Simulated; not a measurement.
# S2TiCl6Na, PBE +U: a self-consistent calculation at fixed positions

Program: an electronic-structure code (development build), plane waves with its own PAW datasets. The cell is a known structure type with other elements put in, at an estimated volume. It was generated, and needn't be a real material.

## Input

Lengths are in Å, energies in eV and positions fractional. Keys for the starting density, mixing and convergence are left out.

```yaml
crystal:
  lattice:
    - [0.0, 4.867922, 4.867922]
    - [4.867922, 0.0, 4.867922]
    - [4.867922, 4.867922, 0.0]
  atoms:
    - { symbol: S, position: [0.75, 0.75, 0.75] }
    - { symbol: S, position: [0.25, 0.25, 0.25] }
    - { symbol: Ti, position: [0.5, 0.5, 0.5], spin: 1.0 }
    - { symbol: Cl, position: [0.26496, 0.73504, 0.73504] }
    - { symbol: Cl, position: [0.73504, 0.26496, 0.73504] }
    - { symbol: Cl, position: [0.73504, 0.26496, 0.26496] }
    - { symbol: Cl, position: [0.26496, 0.73504, 0.26496] }
    - { symbol: Cl, position: [0.73504, 0.73504, 0.26496] }
    - { symbol: Cl, position: [0.26496, 0.26496, 0.73504] }
    - { symbol: Na, position: [0.0, 0.0, 0.0] }
kpoints:
  mp_grid: { grid: [3, 3, 3], shift: [0.0, 0.0, 0.0] }
magnetization:
  spin_polarized: true
scf:
  occupations: { method: fermi_dirac, width: 0.0416 }
hamiltonian:
  pseudopotentials: { kind: paw }
  xc: pbe
  hubbard:
    sites: [{ species: Ti, l: d, u_eff: 6.52 }]
    projectors: all-electron-ortho-atomic
basis:
  ecutwfc: 420
```

## Result

- Free energy: -12266.6730 eV per cell, -1226.6673 eV per atom (its zero depends on the PAW datasets)
- Energy extrapolated to zero smearing: -12266.6468 eV per cell
- Valence electrons: 75
- k-points at the start of the run: 4
- Spin: collinear
- Total spin moment of the cell: about 5.0 μB

Electrons near each atom are the smooth valence density's integral over a sphere (radii in Å: S 1.32, Ti 1.40, Cl 1.28, Na 1.40). The spheres may overlap, only waves up to 11 Å⁻¹ are summed, and the values aren't ionic charges. The spin moments are the program's own, from other spheres that don't overlap.

| Atom | Electrons | Spin moment, μB |
|---|---|---|
| S 1 | 4.64 | 1.97 |
| S 2 | 4.64 | 1.97 |
| Ti 3 | 11.18 | 0.03 |
| Cl 4 | 6.26 | 0.10 |
| Cl 5 | 6.26 | 0.10 |
| Cl 6 | 6.26 | 0.10 |
| Cl 7 | 6.26 | 0.10 |
| Cl 8 | 6.26 | 0.10 |
| Cl 9 | 6.26 | 0.10 |
| Na 10 | 8.45 | 0.00 |

Eigenvalues of the Hubbard occupation matrices (spin up; spin down):

- Ti 3 3d: 0.14 0.14 0.14 0.36 0.36; 0.12 0.12 0.12 0.37 0.37

Long-wave Fourier components of the smooth valence density, as its integral over the cell times exp(-iG·r), in electrons:

| h k l | d, Å | Re | Im |
|---|---|---|---|
| 0 0 1 | 5.621 | -5.18 | 0.00 |
| 0 1 0 | 5.621 | -5.18 | 0.00 |
| 1 0 0 | 5.621 | -5.18 | 0.00 |
| 1 1 1 | 5.621 | -5.18 | 0.00 |
| 0 1 1 | 4.868 | 19.5 | 0.00 |
| 1 0 1 | 4.868 | 19.5 | 0.00 |
| 1 1 0 | 4.868 | 19.5 | 0.00 |
| 0 1 -1 | 3.442 | 12.7 | 0.00 |
| 1 0 -1 | 3.442 | 12.7 | 0.00 |
| 1 1 2 | 3.442 | 12.7 | 0.00 |
| 1 2 1 | 3.442 | 12.7 | 0.00 |
| 1 -1 0 | 3.442 | 12.7 | 0.00 |
| 2 1 1 | 3.442 | 12.7 | 0.00 |
| 0 1 2 | 2.936 | 0.27 | 0.00 |

This state isn't known to be the ground state.
